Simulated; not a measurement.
# Y2O2Ca2, BLYP: a self-consistent calculation at fixed positions

Program: an electronic-structure code (development build), plane waves with its own PAW datasets. The cell is a known structure type with other elements put in, at an estimated volume, with no exact symmetry. It was generated, and needn't be a real material.

## Input

Lengths are in Å, energies in eV and positions fractional. Keys for the starting density, mixing and convergence are left out.

```yaml
crystal:
  lattice:
    - [3.92477099, 0.03961284, -0.01538033]
    - [0.03961284, 4.00335452, 0.1057832]
    - [-0.02895299, 0.19912504, 7.47100421]
  atoms:
    - { symbol: "Y", position: [0.000328, 0.485559, 0.168969] }
    - { symbol: "Y", position: [0.499443, 0.012778, 0.837627] }
    - { symbol: O, position: [0.008167, 0.999815, 0.993035] }
    - { symbol: O, position: [0.465752, 0.509761, 0.001741] }
    - { symbol: Ca, position: [0.97044, 0.496305, 0.599324] }
    - { symbol: Ca, position: [0.524808, 0.000553, 0.35166] }
kpoints:
  mp_grid: { grid: [5, 5, 3], shift: [0.5, 0.0, 0.5] }
magnetization:
  spin_polarized: false
scf:
  occupations: { method: fermi_dirac }
  lower_state_search: "off"
hamiltonian:
  pseudopotentials: { kind: paw }
  xc: blyp
basis:
  ecutwfc: 420
```

## Result

- Free energy: -12509.7284 eV per cell, -2084.9547 eV per atom (its zero depends on the PAW datasets)
- Energy extrapolated to zero smearing: -12509.6520 eV per cell
- Valence electrons: 54
- k-points at the start of the run: 38
- Spin: not polarised

Electrons near each atom are the smooth valence density's integral over a sphere (radii in Å: Y 1.40, O 0.95, Ca 1.40). The spheres may overlap, only waves up to 11 Å⁻¹ are summed, and the values aren't ionic charges.

| Atom | Electrons |
|---|---|
| Y 1 | 9.04 |
| Y 2 | 8.99 |
| O 3 | 5.69 |
| O 4 | 5.69 |
| Ca 5 | 8.63 |
| Ca 6 | 8.68 |

Long-wave Fourier components of the smooth valence density, as its integral over the cell times exp(-iG·r), in electrons:

| h k l | d, Å | Re | Im |
|---|---|---|---|
| 0 0 1 | 7.463 | 8.49 | -1.97 |
| 0 1 0 | 3.998 | 0.04 | -0.99 |
| 1 0 0 | 3.924 | 0.05 | 0.88 |
| 0 0 2 | 3.732 | 4.18 | 0.73 |
| 0 1 1 | 3.605 | 1.57 | 2.26 |
| 1 0 -1 | 3.486 | -1.48 | -0.99 |
| 1 0 1 | 3.461 | -1.27 | -4.68 |
| 0 1 -1 | 3.449 | 1.53 | -2.29 |
| 1 1 0 | 2.829 | -11.4 | 0.14 |
| 0 1 2 | 2.803 | -2.99 | 19.6 |
| 1 -1 0 | 2.773 | -11.3 | 0.95 |
| 1 0 -2 | 2.716 | 2.67 | 16.3 |
| 1 0 2 | 2.693 | 2.96 | -18.2 |
| 1 1 1 | 2.674 | 11.2 | 2.07 |

This state isn't known to be the ground state.
